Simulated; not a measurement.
# Ni2O6Sr2, r2SCAN +U: a self-consistent calculation at fixed positions

Program: an electronic-structure code (development build), plane waves with its own PAW datasets. The cell is a known structure type with other elements put in, at an estimated volume. It was generated, and needn't be a real material.

## Input

Lengths are in Å, energies in eV and positions fractional. Keys for the starting density, mixing and convergence are left out.

```yaml
crystal:
  lattice:
    - [3.94946376, 0.0, 0.0]
    - [0.0, 3.94946376, 0.0]
    - [0.0, 0.0, 7.89892751]
  atoms:
    - { symbol: Ni, position: [0.5, 0.5, 0.25] }
    - { symbol: Ni, position: [0.5, 0.5, 0.75] }
    - { symbol: O, position: [0.5, 0.5, 0.0] }
    - { symbol: O, position: [0.5, 0.5, 0.5] }
    - { symbol: O, position: [0.0, 0.5, 0.25] }
    - { symbol: O, position: [0.0, 0.5, 0.75] }
    - { symbol: O, position: [0.5, 0.0, 0.25] }
    - { symbol: O, position: [0.5, 0.0, 0.75] }
    - { symbol: Sr, position: [0.0, 0.0, 0.0] }
    - { symbol: Sr, position: [0.0, 0.0, 0.5] }
kpoints:
  mp_grid: { grid: [5, 5, 3], shift: [0.5, 0.5, 0.0] }
magnetization:
  spin_polarized: true
scf:
  occupations: { method: fermi_dirac }
hamiltonian:
  pseudopotentials: { kind: paw }
  xc: r2scan
  hubbard:
    projectors: all-electron-ortho-atomic
    sites: [{ species: Ni, l: d, u_eff: 5.65 }]
basis:
  ecutwfc: 500
```

## Result

- Free energy: -22210.3814 eV per cell, -2221.0381 eV per atom (its zero depends on the PAW datasets)
- Energy extrapolated to zero smearing: -22210.2961 eV per cell
- Valence electrons: 92
- k-points at the start of the run: 12
- Spin: collinear
- Total spin moment of the cell: about 0.0 μB

Electrons near each atom are the smooth valence density's integral over a sphere (radii in Å: Ni 1.38, O 0.95, Sr 1.40). The spheres may overlap, only waves up to 11 Å⁻¹ are summed, and the values aren't ionic charges. The spin moments are the program's own, from other spheres that don't overlap.

| Atom | Electrons | Spin moment, μB |
|---|---|---|
| Ni 1 | 18.03 | 1.47 |
| Ni 2 | 18.03 | 1.47 |
| O 3 | 5.59 | -0.50 |
| O 4 | 5.59 | -0.50 |
| O 5 | 5.59 | -0.49 |
| O 6 | 5.59 | -0.49 |
| O 7 | 5.59 | -0.49 |
| O 8 | 5.59 | -0.49 |
| Sr 9 | 7.99 | 0.01 |
| Sr 10 | 7.99 | 0.01 |

Long-wave Fourier components of the smooth valence density, as its integral over the cell times exp(-iG·r), in electrons:

| h k l | d, Å | Re | Im |
|---|---|---|---|
| 0 1 0 | 3.950 | -27.8 | 0.00 |
| 1 0 0 | 3.950 | -27.8 | 0.00 |
| 0 0 2 | 3.950 | -27.8 | 0.00 |
| 1 1 0 | 2.793 | 25.7 | 0.00 |
| 1 -1 0 | 2.793 | 25.7 | 0.00 |
| 0 1 2 | 2.793 | 25.7 | 0.00 |
| 0 1 -2 | 2.793 | 25.7 | 0.00 |
| 1 0 2 | 2.793 | 25.7 | 0.00 |
| 1 0 -2 | 2.793 | 25.7 | 0.00 |
| 1 1 2 | 2.280 | 4.33 | 0.00 |
| 1 1 -2 | 2.280 | 4.33 | 0.00 |
| 1 -1 2 | 2.280 | 4.33 | 0.00 |
| 1 -1 -2 | 2.280 | 4.33 | 0.00 |
| 0 2 0 | 1.975 | 42.6 | 0.00 |

This state isn't known to be the ground state.
